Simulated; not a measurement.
# Pt2H8K4, PBE: a self-consistent calculation at fixed positions

Program: an electronic-structure code (development build), plane waves with its own PAW datasets. The cell matches entry 1529695 of the Crystallography Open Database, at 1.048 times its volume per atom.

## Input

Lengths are in Å, energies in eV and positions fractional. Keys for the starting density, mixing and convergence are left out.

```yaml
crystal:
  lattice:
    - [5.670163, 0.0, 0.0]
    - [0.0, 5.670163, 0.0]
    - [0.0, 0.0, 8.212695]
  atoms:
    - { symbol: Pt, position: [0.0, 0.0, 0.0] }
    - { symbol: Pt, position: [0.5, 0.5, 0.5] }
    - { symbol: H, position: [0.201, 0.201, 0.0] }
    - { symbol: H, position: [0.299, 0.701, 0.5] }
    - { symbol: H, position: [0.799, 0.799, 0.0] }
    - { symbol: H, position: [0.701, 0.299, 0.5] }
    - { symbol: H, position: [0.0, 0.0, 0.195] }
    - { symbol: H, position: [0.5, 0.5, 0.695] }
    - { symbol: H, position: [0.5, 0.5, 0.305] }
    - { symbol: H, position: [0.0, 0.0, 0.805] }
    - { symbol: K, position: [0.0, 0.5, 0.25] }
    - { symbol: K, position: [0.0, 0.5, 0.75] }
    - { symbol: K, position: [0.5, 0.0, 0.25] }
    - { symbol: K, position: [0.5, 0.0, 0.75] }
kpoints:
  mp_grid: { grid: [3, 3, 3], shift: [0.5, 0.5, 0.0] }
magnetization:
  spin_polarized: false
scf:
  occupations: { method: fermi_dirac }
  lower_state_search: "off"
hamiltonian:
  pseudopotentials: { kind: paw }
  xc: pbe
basis:
  ecutwfc: 420
```

## Result

- Free energy: -31329.7860 eV per cell, -2237.8419 eV per atom (its zero depends on the PAW datasets)
- Energy extrapolated to zero smearing: -31329.7860 eV per cell
- Valence electrons: 80
- k-points at the start of the run: 6
- Spin: not polarised

Electrons near each atom are the smooth valence density's integral over a sphere (radii in Å: Pt 1.40, H 0.66, K 1.40). The spheres may overlap, only waves up to 11 Å⁻¹ are summed, and the values aren't ionic charges.

| Atom | Electrons |
|---|---|
| Pt 1 | 17.48 |
| Pt 2 | 17.48 |
| H 3 | 0.73 |
| H 4 | 0.73 |
| H 5 | 0.73 |
| H 6 | 0.73 |
| H 7 | 0.74 |
| H 8 | 0.74 |
| H 9 | 0.74 |
| H 10 | 0.74 |
| K 11 | 7.83 |
| K 12 | 7.83 |
| K 13 | 7.83 |
| K 14 | 7.83 |

Long-wave Fourier components of the smooth valence density, as its integral over the cell times exp(-iG·r), in electrons:

| h k l | d, Å | Re | Im |
|---|---|---|---|
| 0 1 1 | 4.666 | 31.5 | 0.00 |
| 0 1 -1 | 4.666 | 31.5 | 0.00 |
| 1 0 1 | 4.666 | 31.5 | 0.00 |
| 1 0 -1 | 4.666 | 31.5 | 0.00 |
| 0 0 2 | 4.106 | 2.68 | 0.00 |
| 1 1 0 | 4.009 | 5.72 | 0.00 |
| 1 -1 0 | 4.009 | 5.72 | 0.00 |
| 1 1 1 | 3.603 | -3.04 | 0.00 |
| 1 1 -1 | 3.603 | -3.04 | 0.00 |
| 1 -1 1 | 3.603 | 3.04 | 0.00 |
| 1 -1 -1 | 3.603 | 3.04 | 0.00 |
| 1 1 2 | 2.869 | 38.2 | 0.00 |
| 1 1 -2 | 2.869 | 38.2 | 0.00 |
| 1 -1 2 | 2.869 | 38.2 | 0.00 |

This state isn't known to be the ground state.
